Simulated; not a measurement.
# AsRu, PBE: a self-consistent calculation at fixed positions

Program: an electronic-structure code (development build), plane waves with its own PAW datasets. The cell is a known structure type with other elements put in, then strained and with its atoms displaced. It was generated, and needn't be a real material.

## Input

Lengths are in Å, energies in eV and positions fractional. Keys for the starting density, mixing and convergence are left out.

```yaml
crystal:
  lattice:
    - [3.202679, -0.007005, -0.012727]
    - [-0.007005, 3.169503, -0.086428]
    - [-0.012777, -0.086763, 3.164453]
  atoms:
    - { symbol: As, position: [0.556063, 0.515709, 0.484794] }
    - { symbol: Ru, position: [0.000462, 0.006488, 0.988122] }
kpoints:
  mp_grid: { grid: [6, 6, 6], shift: [0.5, 0.0, 0.0] }
magnetization:
  spin_polarized: false
scf:
  occupations: { method: fermi_dirac }
  lower_state_search: "off"
hamiltonian:
  pseudopotentials: { kind: paw }
  xc: pbe
basis:
  ecutwfc: 420
```

## Result

- Free energy: -10734.6267 eV per cell, -5367.3134 eV per atom (its zero depends on the PAW datasets)
- Energy extrapolated to zero smearing: -10734.5889 eV per cell
- Valence electrons: 31
- k-points at the start of the run: 108
- Spin: not polarised

Electrons near each atom are the smooth valence density's integral over a sphere (radii in Å: As 1.40, Ru 1.40). The spheres may overlap, only waves up to 11 Å⁻¹ are summed, and the values aren't ionic charges.

| Atom | Electrons |
|---|---|
| As 1 | 14.13 |
| Ru 2 | 15.02 |

Long-wave Fourier components of the smooth valence density, as its integral over the cell times exp(-iG·r), in electrons:

| h k l | d, Å | Re | Im |
|---|---|---|---|
| 1 0 0 | 3.203 | 0.42 | 3.60 |
| 0 1 0 | 3.166 | -0.19 | 0.61 |
| 0 0 1 | 3.161 | -0.22 | -0.23 |
| 0 1 -1 | 2.301 | 15.1 | -2.39 |
| 1 0 -1 | 2.259 | 14.2 | -3.98 |
| 1 -1 0 | 2.257 | 14.7 | -1.73 |
| 1 1 0 | 2.246 | 14.1 | -3.75 |
| 1 0 1 | 2.240 | 14.5 | -1.50 |
| 0 1 1 | 2.178 | 14.3 | 0.20 |
| 1 1 -1 | 1.871 | -0.59 | 2.86 |
| 1 -1 1 | 1.866 | -1.48 | 1.62 |
| 1 -1 -1 | 1.808 | -1.21 | 2.00 |
| 1 1 1 | 1.794 | -1.22 | 2.34 |
| 2 0 0 | 1.601 | 7.86 | -3.62 |

This state isn't known to be the ground state.
